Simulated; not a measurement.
# In2Ge4Se8Br2, a composed functional: a self-consistent calculation at fixed positions

Program: an electronic-structure code (development build), plane waves with its own PAW datasets. The cell is a known structure type with other elements put in, at an estimated volume. It was generated, and needn't be a real material.

## Input

Lengths are in Å, energies in eV and positions fractional. Keys for the starting density, mixing and convergence are left out.

```yaml
crystal:
  lattice:
    - [0.0, 3.977465, 0.0]
    - [10.070314, -1.988732, 0.0]
    - [-4.615986, 1.988732, -10.193631]
  atoms:
    - { symbol: In, position: [0.8375, 0.1126, 0.4376] }
    - { symbol: In, position: [0.1625, 0.8874, 0.5624] }
    - { symbol: Ge, position: [0.20117, 0.30474, 0.9024] }
    - { symbol: Ge, position: [0.79883, 0.69526, 0.0976] }
    - { symbol: Ge, position: [0.5478, 0.3252, 0.2296] }
    - { symbol: Ge, position: [0.4522, 0.6748, 0.7704] }
    - { symbol: Se, position: [0.2851, 0.9169, 0.3467] }
    - { symbol: Se, position: [0.7149, 0.0831, 0.6533] }
    - { symbol: Se, position: [0.5941, 0.1646, 0.9764] }
    - { symbol: Se, position: [0.4059, 0.8354, 0.0236] }
    - { symbol: Se, position: [0.1784, 0.5019, 0.1451] }
    - { symbol: Se, position: [0.8216, 0.4981, 0.8549] }
    - { symbol: Se, position: [0.9592, 0.1366, 0.2182] }
    - { symbol: Se, position: [0.0408, 0.8634, 0.7818] }
    - { symbol: Br, position: [0.3964, 0.3278, 0.535] }
    - { symbol: Br, position: [0.6036, 0.6722, 0.465] }
kpoints:
  mp_grid: { grid: [5, 2, 2], shift: [0.5, 0.5, 0.5] }
magnetization:
  spin_polarized: false
scf:
  occupations: { method: fermi_dirac }
  lower_state_search: "off"
hamiltonian:
  pseudopotentials: { kind: paw }
  xc: { exchange: slater, correlation: pbe }
basis:
  ecutwfc: 420
```

## Result

- Free energy: -75595.0409 eV per cell, -4724.6901 eV per atom (its zero depends on the PAW datasets)
- Energy extrapolated to zero smearing: -75594.8774 eV per cell
- Valence electrons: 224
- k-points at the start of the run: 10
- Spin: not polarised

Electrons near each atom are the smooth valence density's integral over a sphere (radii in Å: In 1.40, Ge 1.40, Se 1.40, Br 1.40). The spheres may overlap, only waves up to 11 Å⁻¹ are summed, and the values aren't ionic charges.

| Atom | Electrons |
|---|---|
| In 1 | 11.55 |
| In 2 | 11.55 |
| Ge 3 | 12.46 |
| Ge 4 | 12.46 |
| Ge 5 | 12.48 |
| Ge 6 | 12.48 |
| Se 7 | 14.98 |
| Se 8 | 14.98 |
| Se 9 | 14.73 |
| Se 10 | 14.73 |
| Se 11 | 14.75 |
| Se 12 | 14.75 |
| Se 13 | 14.82 |
| Se 14 | 14.82 |
| Br 15 | 5.97 |
| Br 16 | 5.97 |

Long-wave Fourier components of the smooth valence density, as its integral over the cell times exp(-iG·r), in electrons:

| h k l | d, Å | Re | Im |
|---|---|---|---|
| 0 0 1 | 10.194 | 27.8 | 0.00 |
| 0 1 0 | 9.174 | 22.8 | 0.00 |
| 0 1 -1 | 8.879 | -15.8 | 0.00 |
| 0 1 1 | 5.742 | -48.9 | 0.00 |
| 0 1 -2 | 5.527 | 2.47 | 0.00 |
| 0 0 2 | 5.097 | -6.45 | 0.00 |
| 0 2 -1 | 5.031 | -15.6 | 0.00 |
| 0 2 0 | 4.587 | -10.1 | 0.00 |
| 0 2 -2 | 4.440 | 2.19 | 0.00 |
| 1 -1 1 | 3.881 | -2.44 | 0.00 |
| 1 0 0 | 3.881 | -2.44 | 0.00 |
| 0 1 2 | 3.834 | 16.1 | 0.00 |
| 1 0 1 | 3.758 | -13.8 | 0.00 |
| 1 -1 0 | 3.758 | -13.8 | 0.00 |

This state isn't known to be the ground state.
